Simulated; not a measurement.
# HfSnRu, a composed functional: a self-consistent calculation at fixed positions

Program: an electronic-structure code (development build), plane waves with its own PAW datasets. The cell is a known structure type with other elements put in, then strained and with its atoms displaced. It was generated, and needn't be a real material.

## Input

Lengths are in Å, energies in eV and positions fractional. Keys for the starting density, mixing and convergence are left out.

```yaml
crystal:
  lattice:
    - [-0.063991, 3.099199, 3.155817]
    - [3.220152, -0.030139, 3.121965]
    - [3.153612, 2.998807, 0.036401]
  atoms:
    - { symbol: Hf, position: [0.247185, 0.252022, 0.235514], spin: 0.0 }
    - { symbol: Sn, position: [0.019746, 0.977406, 0.006945], spin: 0.0 }
    - { symbol: Ru, position: [0.521668, 0.508863, 0.486847], spin: 2.0 }
kpoints:
  mp_grid: { grid: [3, 3, 3], shift: [0, 0, 0] }
magnetization:
  spin_polarized: true
scf:
  occupations: { method: fermi_dirac }
hamiltonian:
  pseudopotentials: { kind: paw }
  xc:
    exchange: pbe
    correlation: pbe
    exx: { coeff: 0.301, omega: 0.274 }
basis:
  ecutwfc: 420
```

## Result

The hybrid ran on the mesh above. Its free energy and density were then corrected to a 5×5×5 mesh, by adding the change that a PBE run showed between the two meshes.

- Free energy: -27630.6072 eV per cell, -9210.2024 eV per atom (its zero depends on the PAW datasets)
- Valence electrons: 56
- k-points at the start of the run: 14
- Spin: collinear, with every site's spin moment under 0.01 μB

Electrons near each atom are the smooth valence density's integral over a sphere (radii in Å: Hf 1.40, Sn 1.40, Ru 1.40). The spheres may overlap, only waves up to 11 Å⁻¹ are summed, and the values aren't ionic charges.

| Atom | Electrons |
|---|---|
| Hf 1 | 24.29 |
| Sn 2 | 12.57 |
| Ru 3 | 15.20 |

Long-wave Fourier components of the smooth valence density, as its integral over the cell times exp(-iG·r), in electrons:

| h k l | d, Å | Re | Im |
|---|---|---|---|
| 1 0 0 | 3.694 | -1.45 | -19.2 |
| 0 1 0 | 3.639 | -2.15 | -17.4 |
| 1 1 1 | 3.595 | -3.60 | 20.1 |
| 0 0 1 | 3.538 | -0.02 | -20.3 |
| 0 1 1 | 3.217 | 0.77 | -0.30 |
| 1 1 0 | 3.120 | 0.43 | -1.87 |
| 1 0 1 | 3.062 | 0.49 | -3.85 |
| 1 -1 0 | 2.265 | 26.7 | -1.74 |
| 1 2 1 | 2.241 | 26.4 | 0.70 |
| 1 0 -1 | 2.238 | 26.4 | -2.98 |
| 2 1 1 | 2.211 | 25.9 | -0.99 |
| 1 1 2 | 2.173 | 25.5 | 1.90 |
| 0 1 -1 | 2.161 | 25.3 | -1.21 |
| 1 -1 -1 | 1.952 | 0.24 | 11.5 |

This state isn't known to be the ground state.
